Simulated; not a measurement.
# SiEu, a composed functional: a self-consistent calculation at fixed positions

Program: an electronic-structure code (development build), plane waves with its own PAW datasets. The cell is a known structure type with other elements put in, at an estimated volume. It was generated, and needn't be a real material.

## Input

Lengths are in Å, energies in eV and positions fractional. Keys for the starting density, mixing and convergence are left out.

```yaml
crystal:
  lattice:
    - [0.0, 2.92173, 2.92173]
    - [2.92173, 0.0, 2.92173]
    - [2.92173, 2.92173, 0.0]
  atoms:
    - { symbol: Si, position: [0.0, 0.0, 0.0] }
    - { symbol: Eu, position: [0.25, 0.25, 0.25] }
kpoints:
  mp_grid: { grid: [5, 5, 5], shift: [0.0, 0.0, 0.0] }
magnetization:
  spin_polarized: false
scf:
  occupations: { method: gaussian, width: 0.1988 }
  lower_state_search: "off"
hamiltonian:
  pseudopotentials: { kind: paw }
  xc: { exchange: rpw86, correlation: lyp }
basis:
  ecutwfc: 420
```

## Result

- Free energy: -9461.7490 eV per cell, -4730.8745 eV per atom (its zero depends on the PAW datasets)
- Energy extrapolated to zero smearing: -9461.4647 eV per cell
- Valence electrons: 21
- k-points at the start of the run: 10
- Spin: not polarised

Electrons near each atom are the smooth valence density's integral over a sphere (radii in Å: Si 1.40, Eu 1.40). The spheres may overlap, only waves up to 11 Å⁻¹ are summed, and the values aren't ionic charges.

| Atom | Electrons |
|---|---|
| Si 1 | 3.76 |
| Eu 2 | 15.13 |

Long-wave Fourier components of the smooth valence density, as its integral over the cell times exp(-iG·r), in electrons:

| h k l | d, Å | Re | Im |
|---|---|---|---|
| 0 1 0 | 3.374 | 1.65 | -10.6 |
| 1 0 0 | 3.374 | 1.65 | -10.6 |
| 0 0 1 | 3.374 | 1.65 | -10.6 |
| 1 1 1 | 3.374 | 1.65 | 10.6 |
| 0 1 1 | 2.922 | -8.34 | 0.00 |
| 1 0 1 | 2.922 | -8.34 | 0.00 |
| 1 1 0 | 2.922 | -8.34 | 0.00 |
| 0 1 -1 | 2.066 | 6.27 | 0.00 |
| 1 0 -1 | 2.066 | 6.27 | 0.00 |
| 1 1 2 | 2.066 | 6.27 | 0.00 |
| 1 2 1 | 2.066 | 6.27 | 0.00 |
| 1 -1 0 | 2.066 | 6.27 | 0.00 |
| 2 1 1 | 2.066 | 6.27 | 0.00 |
| 0 2 1 | 1.762 | -0.17 | 4.59 |

A later search on this cell and these settings reached a state 155 meV per atom lower, so the state above isn't the ground state.
